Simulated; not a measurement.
# Mg2V4O8, PBE +U: a self-consistent calculation at fixed positions

Program: an electronic-structure code (development build), plane waves with its own PAW datasets. The cell matches entry 9009793 of the Crystallography Open Database, at 0.993 times its volume per atom.

## Input

Lengths are in Å, energies in eV and positions fractional. Keys for the starting density, mixing and convergence are left out.

```yaml
crystal:
  lattice:
    - [0.0, 4.18733173, 4.18733173]
    - [4.18733173, 0.0, 4.18733173]
    - [4.18733173, 4.18733173, 0.0]
  atoms:
    - { symbol: Mg, position: [0.0, 0.0, 0.0] }
    - { symbol: Mg, position: [0.25, 0.25, 0.25] }
    - { symbol: V, position: [0.625, 0.625, 0.625], spin: 2.0 }
    - { symbol: V, position: [0.125, 0.625, 0.625], spin: 2.0 }
    - { symbol: V, position: [0.625, 0.625, 0.125], spin: 2.0 }
    - { symbol: V, position: [0.625, 0.125, 0.625], spin: 2.0 }
    - { symbol: O, position: [0.389, 0.389, 0.389] }
    - { symbol: O, position: [0.417, 0.861, 0.861] }
    - { symbol: O, position: [0.389, 0.389, 0.833] }
    - { symbol: O, position: [0.861, 0.417, 0.861] }
    - { symbol: O, position: [0.833, 0.389, 0.389] }
    - { symbol: O, position: [0.861, 0.861, 0.861] }
    - { symbol: O, position: [0.389, 0.833, 0.389] }
    - { symbol: O, position: [0.861, 0.861, 0.417] }
kpoints:
  mp_grid: { grid: [4, 4, 4], shift: [0.0, 0.0, 0.0] }
magnetization:
  spin_polarized: true
scf:
  occupations: { method: fermi_dirac }
  lower_state_search: full
hamiltonian:
  pseudopotentials: { kind: paw }
  xc: pbe
  hubbard:
    projectors: all-electron-ortho-atomic
    sites: [{ species: V, l: d, u_eff: 1.24 }]
basis:
  ecutwfc: 420
```

## Result

- Free energy: -20046.2578 eV per cell, -1431.8756 eV per atom (its zero depends on the PAW datasets)
- Energy extrapolated to zero smearing: -20046.2406 eV per cell
- Valence electrons: 120
- k-points at the start of the run: 36 (the crystal's symmetry wasn't imposed)
- Spin: collinear
- Total spin moment of the cell: about 0.0 μB

Electrons near each atom are the smooth valence density's integral over a sphere (radii in Å: Mg 1.40, V 1.40, O 0.95). The spheres may overlap, only waves up to 11 Å⁻¹ are summed, and the values aren't ionic charges. The spin moments are the program's own, from other spheres that don't overlap.

| Atom | Electrons | Spin moment, μB |
|---|---|---|
| Mg 1 | 9.55 | 0.00 |
| Mg 2 | 9.55 | 0.00 |
| V 3 | 13.10 | -1.41 |
| V 4 | 13.11 | 1.42 |
| V 5 | 13.11 | -1.42 |
| V 6 | 13.10 | 1.41 |
| O 7 | 5.81 | -0.01 |
| O 8 | 5.81 | -0.01 |
| O 9 | 5.81 | 0.01 |
| O 10 | 5.81 | 0.01 |
| O 11 | 5.81 | -0.01 |
| O 12 | 5.81 | -0.01 |
| O 13 | 5.81 | 0.01 |
| O 14 | 5.81 | 0.01 |

Long-wave Fourier components of the smooth valence density, as its integral over the cell times exp(-iG·r), in electrons:

| h k l | d, Å | Re | Im |
|---|---|---|---|
| 0 0 1 | 4.835 | -10.6 | 10.6 |
| 0 1 0 | 4.835 | -10.6 | 10.6 |
| 1 0 0 | 4.835 | -10.6 | 10.6 |
| 1 1 1 | 4.835 | -10.6 | -10.6 |
| 1 0 1 | 4.187 | 0.00 | -0.02 |
| 0 1 -1 | 2.961 | 15.2 | 0.00 |
| 1 0 -1 | 2.961 | 15.2 | 0.00 |
| 1 1 2 | 2.961 | 15.3 | 0.00 |
| 1 2 1 | 2.961 | 15.2 | 0.00 |
| 1 -1 0 | 2.961 | 15.3 | 0.00 |
| 2 1 1 | 2.961 | 15.2 | 0.00 |
| 0 1 2 | 2.525 | 15.9 | 15.9 |
| 0 2 1 | 2.525 | 15.8 | 15.8 |
| 1 0 2 | 2.525 | 15.8 | 15.8 |

This state isn't known to be the ground state.
